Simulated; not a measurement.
# PdMn3N, PBE +U: a self-consistent calculation at fixed positions

Program: an electronic-structure code (development build), plane waves with its own PAW datasets. The cell is strained, with displaced atoms. It was generated, and needn't be a real material.

## Input

Lengths are in Å, energies in eV and positions fractional. Keys for the starting density, mixing and convergence are left out.

```yaml
crystal:
  lattice:
    - [4.052286, 0.028329, -0.020546]
    - [0.028329, 4.070165, -0.023067]
    - [-0.020546, -0.023067, 4.018542]
  atoms:
    - { symbol: Pd, position: [0.038196, 0.039507, 0.998832], spin: 1.0 }
    - { symbol: Mn, position: [0.017671, 0.511672, 0.485332], spin: 4.5 }
    - { symbol: Mn, position: [0.510989, 0.963948, 0.503277], spin: 4.5 }
    - { symbol: Mn, position: [0.486633, 0.45817, 0.976607], spin: 4.5 }
    - { symbol: "N", position: [0.525933, 0.516712, 0.536925] }
kpoints:
  mp_grid: { grid: [5, 5, 5], shift: [0.0, 0.5, 0.5] }
magnetization:
  spin_polarized: true
scf:
  occupations: { method: fermi_dirac }
hamiltonian:
  pseudopotentials: { kind: paw }
  xc: pbe
  hubbard:
    projectors: all-electron-ortho-atomic
    sites:
      - { species: Mn, l: d, u_eff: 6.09 }
      - { species: "N", l: p, u_eff: 0.0 }
    v: [{ species: [Mn, "N"], l: [d, p], v: 0.73, r_cut: 2.154 }]
basis:
  ecutwfc: 420
```

## Result

- Free energy: -19047.0842 eV per cell, -3809.4168 eV per atom (its zero depends on the PAW datasets)
- Energy extrapolated to zero smearing: -19047.0673 eV per cell
- Valence electrons: 68
- k-points at the start of the run: 63
- Spin: collinear
- Total spin moment of the cell: about 4.3 μB

Electrons near each atom are the smooth valence density's integral over a sphere (radii in Å: Pd 1.40, Mn 1.40, N 1.02). The spheres may overlap, only waves up to 11 Å⁻¹ are summed, and the values aren't ionic charges. The spin moments are the program's own, from other spheres that don't overlap.

| Atom | Electrons | Spin moment, μB |
|---|---|---|
| Pd 1 | 17.43 | 0.09 |
| Mn 2 | 14.48 | -3.75 |
| Mn 3 | 14.62 | 3.52 |
| Mn 4 | 14.76 | 3.44 |
| N 5 | 5.22 | -0.07 |

Long-wave Fourier components of the smooth valence density, as its integral over the cell times exp(-iG·r), in electrons:

| h k l | d, Å | Re | Im |
|---|---|---|---|
| 0 1 0 | 4.070 | -2.22 | -2.61 |
| 1 0 0 | 4.052 | -2.27 | -4.22 |
| 0 0 1 | 4.018 | -1.90 | 1.93 |
| 1 1 0 | 2.892 | 2.82 | -2.55 |
| 0 1 -1 | 2.876 | 4.40 | -7.72 |
| 1 0 -1 | 2.868 | 4.39 | -0.34 |
| 1 -1 0 | 2.852 | 4.78 | 1.43 |
| 0 1 1 | 2.843 | 5.00 | -9.67 |
| 1 0 1 | 2.839 | 4.13 | -6.88 |
| 1 1 -1 | 2.364 | 30.9 | -3.39 |
| 1 1 1 | 2.330 | 30.4 | 1.59 |
| 1 -1 1 | 2.326 | 31.9 | -1.58 |
| 1 -1 -1 | 2.325 | 31.4 | -6.69 |
| 0 2 0 | 2.035 | 29.9 | 1.99 |

This state isn't known to be the ground state.
